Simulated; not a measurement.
# Ca2Cu4O6, r2SCAN: a self-consistent calculation at fixed positions

Program: an electronic-structure code (development build), plane waves with its own PAW datasets. The cell is strained, with displaced atoms. It was generated, and needn't be a real material.

## Input

Lengths are in Å, energies in eV and positions fractional. Keys for the starting density, mixing and convergence are left out.

```yaml
crystal:
  lattice:
    - [9.804259, 0.066125, 0.011149]
    - [0.027591, 4.06483, -0.000379]
    - [0.003928, -0.00032, 3.416881]
  atoms:
    - { symbol: Ca, position: [0.249536, 0.251308, 0.345208] }
    - { symbol: Ca, position: [0.746478, 0.75639, 0.65498] }
    - { symbol: Cu, position: [0.086984, 0.752259, 0.84415] }
    - { symbol: Cu, position: [0.415836, 0.747384, 0.858989] }
    - { symbol: Cu, position: [0.590922, 0.235688, 0.159558] }
    - { symbol: Cu, position: [0.915621, 0.256233, 0.157172] }
    - { symbol: O, position: [0.083269, 0.257932, 0.856054] }
    - { symbol: O, position: [0.420944, 0.246033, 0.875997] }
    - { symbol: O, position: [0.577355, 0.753314, 0.136611] }
    - { symbol: O, position: [0.921621, 0.750549, 0.115578] }
    - { symbol: O, position: [0.25458, 0.757434, 0.5992] }
    - { symbol: O, position: [0.743543, 0.245078, 0.388849] }
kpoints:
  mp_grid: { grid: [2, 5, 5], shift: [0.0, 0.5, 0.0] }
magnetization:
  spin_polarized: false
scf:
  occupations: { method: fermi_dirac, width: 0.0396 }
  lower_state_search: "off"
hamiltonian:
  pseudopotentials: { kind: paw }
  xc: r2scan
basis:
  ecutwfc: 500
```

## Result

- Free energy: -33582.1169 eV per cell, -2798.5097 eV per atom (its zero depends on the PAW datasets)
- Energy extrapolated to zero smearing: -33582.1035 eV per cell
- Valence electrons: 132
- k-points at the start of the run: 26
- Spin: not polarised

Electrons near each atom are the smooth valence density's integral over a sphere (radii in Å: Ca 1.40, Cu 1.40, O 0.95). The spheres may overlap, only waves up to 11 Å⁻¹ are summed, and the values aren't ionic charges.

| Atom | Electrons |
|---|---|
| Ca 1 | 8.82 |
| Ca 2 | 8.78 |
| Cu 3 | 19.21 |
| Cu 4 | 19.30 |
| Cu 5 | 19.56 |
| Cu 6 | 19.03 |
| O 7 | 5.69 |
| O 8 | 5.69 |
| O 9 | 5.72 |
| O 10 | 5.71 |
| O 11 | 5.80 |
| O 12 | 5.86 |

Long-wave Fourier components of the smooth valence density, as its integral over the cell times exp(-iG·r), in electrons:

| h k l | d, Å | Re | Im |
|---|---|---|---|
| 1 0 0 | 9.804 | -0.45 | 0.18 |
| 2 0 0 | 4.902 | 16.8 | -1.52 |
| 0 1 0 | 4.065 | 1.40 | 0.04 |
| 1 1 0 | 3.773 | 18.0 | 0.26 |
| 1 -1 0 | 3.737 | -21.4 | 1.41 |
| 0 0 1 | 3.417 | 33.2 | -1.08 |
| 3 0 0 | 3.268 | 1.93 | -0.09 |
| 1 0 1 | 3.229 | 27.4 | 0.74 |
| 1 0 -1 | 3.224 | -28.2 | -1.33 |
| 2 1 0 | 3.150 | -1.12 | -0.82 |
| 2 -1 0 | 3.108 | 0.53 | -2.93 |
| 2 0 1 | 2.806 | 34.2 | 1.75 |
| 2 0 -1 | 2.800 | 33.7 | 1.26 |
| 0 1 -1 | 2.616 | 45.8 | 2.05 |

This state isn't known to be the ground state.
